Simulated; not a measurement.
# Cd2N6Cl4Li2O6, r2SCAN: a self-consistent calculation at fixed positions

Program: an electronic-structure code (development build), plane waves with its own PAW datasets. The cell is a stack of two films. It was generated, and needn't be a real material.

## Input

Lengths are in Å, energies in eV and positions fractional. Keys for the starting density, mixing and convergence are left out.

```yaml
crystal:
  lattice:
    - [5.284485, -0.045406, -0.097248]
    - [-0.089478, 5.856268, 0.041165]
    - [-0.235233, 0.088812, 12.768029]
  atoms:
    - { symbol: Cd, position: [0.846324, 0.179136, 0.264164] }
    - { symbol: Cd, position: [0.84705, 0.179618, 0.616005] }
    - { symbol: "N", position: [0.058584, 0.959834, 0.263113] }
    - { symbol: "N", position: [0.065843, 0.940425, 0.600843] }
    - { symbol: "N", position: [0.607427, 0.407379, 0.264145] }
    - { symbol: "N", position: [0.561277, 0.437986, 0.612254] }
    - { symbol: Cl, position: [0.051144, 0.402863, 0.086695] }
    - { symbol: Cl, position: [0.055276, 0.401182, 0.432159] }
    - { symbol: Cl, position: [0.610899, 0.9829, 0.089002] }
    - { symbol: Cl, position: [0.613584, 0.933519, 0.432391] }
    - { symbol: Li, position: [0.697705, 0.314393, 0.910188] }
    - { symbol: Li, position: [0.199118, 0.810741, 0.895981] }
    - { symbol: "N", position: [0.684257, 0.890198, 0.780478] }
    - { symbol: "N", position: [0.191939, 0.404992, 0.78569] }
    - { symbol: O, position: [0.491782, 0.080482, 0.905549] }
    - { symbol: O, position: [0.218978, 0.904509, 0.774775] }
    - { symbol: O, position: [0.963465, 0.065687, 0.908611] }
    - { symbol: O, position: [0.961392, 0.566746, 0.914826] }
    - { symbol: O, position: [0.735241, 0.420257, 0.796892] }
    - { symbol: O, position: [0.458329, 0.56048, 0.901705] }
kpoints:
  mp_grid: { grid: [4, 3, 2], shift: [0.5, 0.0, 0.0] }
magnetization:
  spin_polarized: false
scf:
  occupations: { method: fermi_dirac }
  lower_state_search: "off"
hamiltonian:
  pseudopotentials: { kind: paw }
  xc: r2scan
basis:
  ecutwfc: 500
```

## Result

- Free energy: -26941.5858 eV per cell, -1347.0793 eV per atom (its zero depends on the PAW datasets)
- Energy extrapolated to zero smearing: -26941.1950 eV per cell
- Valence electrons: 140
- k-points at the start of the run: 12
- Spin: not polarised

Electrons near each atom are the smooth valence density's integral over a sphere (radii in Å: Cd 1.40, N 1.02, Cl 1.28, Li 1.40, O 0.95). The spheres may overlap, only waves up to 11 Å⁻¹ are summed, and the values aren't ionic charges.

| Atom | Electrons |
|---|---|
| Cd 1 | 19.61 |
| Cd 2 | 18.97 |
| N 3 | 4.55 |
| N 4 | 4.32 |
| N 5 | 4.36 |
| N 6 | 4.13 |
| Cl 7 | 5.94 |
| Cl 8 | 6.02 |
| Cl 9 | 5.94 |
| Cl 10 | 6.00 |
| Li 11 | 5.38 |
| Li 12 | 4.46 |
| N 13 | 3.93 |
| N 14 | 3.93 |
| O 15 | 5.23 |
| O 16 | 5.22 |
| O 17 | 5.20 |
| O 18 | 5.23 |
| O 19 | 5.24 |
| O 20 | 5.21 |

Long-wave Fourier components of the smooth valence density, as its integral over the cell times exp(-iG·r), in electrons:

| h k l | d, Å | Re | Im |
|---|---|---|---|
| 0 0 1 | 12.761 | 3.57 | 14.5 |
| 0 0 2 | 6.380 | -16.5 | 10.3 |
| 0 1 0 | 5.855 | 16.4 | -36.4 |
| 0 1 1 | 5.349 | -15.9 | 6.36 |
| 0 1 -1 | 5.295 | 1.36 | 15.1 |
| 1 0 0 | 5.280 | 22.3 | 33.4 |
| 1 0 -1 | 4.944 | -15.2 | -5.03 |
| 1 0 1 | 4.817 | -0.81 | -14.8 |
| 0 1 2 | 4.343 | -18.0 | 3.15 |
| 0 1 -2 | 4.285 | 6.15 | 18.1 |
| 0 0 3 | 4.254 | -0.34 | 34.1 |
| 1 0 -2 | 4.143 | -15.4 | -1.77 |
| 1 0 2 | 3.997 | 2.59 | -16.8 |
| 1 -1 0 | 3.968 | -21.6 | 26.2 |

This state isn't known to be the ground state.
